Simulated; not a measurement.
# Ni2TmSn, r2SCAN: a self-consistent calculation at fixed positions

Program: an electronic-structure code (development build), plane waves with its own PAW datasets. The cell is a known structure type with other elements put in, at an estimated volume. It was generated, and needn't be a real material.

## Input

Lengths are in Å, energies in eV and positions fractional. Keys for the starting density, mixing and convergence are left out.

```yaml
crystal:
  lattice:
    - [0.0, 3.218073, 3.218073]
    - [3.218073, 0.0, 3.218073]
    - [3.218073, 3.218073, 0.0]
  atoms:
    - { symbol: Ni, position: [0.25, 0.25, 0.25] }
    - { symbol: Ni, position: [0.75, 0.75, 0.75] }
    - { symbol: Tm, position: [0.5, 0.5, 0.5] }
    - { symbol: Sn, position: [0.0, 0.0, 0.0] }
kpoints:
  mp_grid: { grid: [5, 5, 5], shift: [0.0, 0.0, 0.0] }
magnetization:
  spin_polarized: false
scf:
  occupations: { method: fermi_dirac }
  lower_state_search: standard
hamiltonian:
  pseudopotentials: { kind: paw }
  xc: r2scan
basis:
  ecutwfc: 500
```

## Result

- Free energy: -30652.5572 eV per cell, -7663.1393 eV per atom (its zero depends on the PAW datasets)
- Energy extrapolated to zero smearing: -30652.3664 eV per cell
- Valence electrons: 73
- k-points at the start of the run: 63 (the crystal's symmetry wasn't imposed)
- Spin: not polarised

Electrons near each atom are the smooth valence density's integral over a sphere (radii in Å: Ni 1.38, Tm 1.40, Sn 1.40). The spheres may overlap, only waves up to 11 Å⁻¹ are summed, and the values aren't ionic charges.

| Atom | Electrons |
|---|---|
| Ni 1 | 17.58 |
| Ni 2 | 17.58 |
| Tm 3 | 21.01 |
| Sn 4 | 12.41 |

Long-wave Fourier components of the smooth valence density, as its integral over the cell times exp(-iG·r), in electrons:

| h k l | d, Å | Re | Im |
|---|---|---|---|
| 0 0 1 | 3.716 | -7.98 | 0.00 |
| 0 1 0 | 3.716 | -7.99 | 0.00 |
| 1 0 0 | 3.716 | -7.98 | 0.00 |
| 1 1 1 | 3.716 | -7.98 | 0.00 |
| 0 1 1 | 3.218 | -3.19 | 0.00 |
| 1 0 1 | 3.218 | -3.19 | 0.00 |
| 1 1 0 | 3.218 | -3.19 | 0.00 |
| 0 1 -1 | 2.276 | 42.3 | 0.00 |
| 1 0 -1 | 2.276 | 42.3 | 0.00 |
| 1 1 2 | 2.276 | 42.3 | 0.00 |
| 1 2 1 | 2.276 | 42.3 | 0.00 |
| 1 -1 0 | 2.276 | 42.3 | 0.00 |
| 2 1 1 | 2.276 | 42.3 | 0.00 |
| 0 1 2 | 1.941 | -6.27 | 0.00 |

This state isn't known to be the ground state.
